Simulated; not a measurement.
# S2CrCu, r2SCAN: a self-consistent calculation at fixed positions

Program: an electronic-structure code (development build), plane waves with its own PAW datasets. The cell is strained, with displaced atoms. It was generated, and needn't be a real material.

## Input

Lengths are in Å, energies in eV and positions fractional. Keys for the starting density, mixing and convergence are left out.

```yaml
crystal:
  lattice:
    - [1.794967, 3.070346, -0.002656]
    - [-1.796457, 3.071206, 0.012083]
    - [-1.82251, 1.033823, 6.509017]
  atoms:
    - { symbol: S, position: [0.253999, 0.479657, 0.776156] }
    - { symbol: Cr, position: [0.850656, 0.303173, 0.572873] }
    - { symbol: S, position: [0.134787, 0.725562, 0.395867] }
    - { symbol: Cu, position: [0.008281, 0.011108, 0.999674] }
kpoints:
  mp_grid: { grid: [6, 6, 3], shift: [0.0, 0.5, 0.5] }
magnetization:
  spin_polarized: false
scf:
  occupations: { method: fermi_dirac }
  lower_state_search: "off"
hamiltonian:
  pseudopotentials: { kind: paw }
  xc: r2scan
basis:
  ecutwfc: 500
```

## Result

- Free energy: -11825.6888 eV per cell, -2956.4222 eV per atom (its zero depends on the PAW datasets)
- Energy extrapolated to zero smearing: -11825.6390 eV per cell
- Valence electrons: 45
- k-points at the start of the run: 54
- Spin: not polarised

Electrons near each atom are the smooth valence density's integral over a sphere (radii in Å: S 1.32, Cr 1.40, Cu 1.40). The spheres may overlap, only waves up to 11 Å⁻¹ are summed, and the values aren't ionic charges.

| Atom | Electrons |
|---|---|
| S 1 | 5.50 |
| Cr 2 | 13.54 |
| S 3 | 5.47 |
| Cu 4 | 18.26 |

Long-wave Fourier components of the smooth valence density, as the integral over the cell of the density times exp(-iG·r), in electrons:

| h k l | d, Å | Re | Im |
|---|---|---|---|
| 0 0 1 | 6.500 | 3.28 | 7.46 |
| 0 0 2 | 3.250 | 19.0 | -3.87 |
| 0 1 1 | 3.066 | 23.3 | 1.12 |
| 1 0 0 | 3.058 | 22.0 | 2.19 |
| 1 1 0 | 3.032 | 21.3 | -4.89 |
| 1 0 -1 | 2.959 | 10.2 | -7.78 |
| 0 1 0 | 2.948 | 8.48 | -7.62 |
| 1 1 1 | 2.932 | 10.4 | 5.09 |
| 0 1 2 | 2.627 | 5.54 | -3.74 |
| 1 0 1 | 2.609 | 6.10 | -4.57 |
| 1 1 -1 | 2.595 | 6.10 | 2.50 |
| 1 0 -2 | 2.433 | 9.47 | 7.07 |
| 0 1 -1 | 2.417 | 10.8 | 7.01 |
| 1 1 2 | 2.416 | 9.25 | -9.29 |

This state isn't known to be the ground state. Spin polarisation was switched off, and a magnetic state may lie much lower.
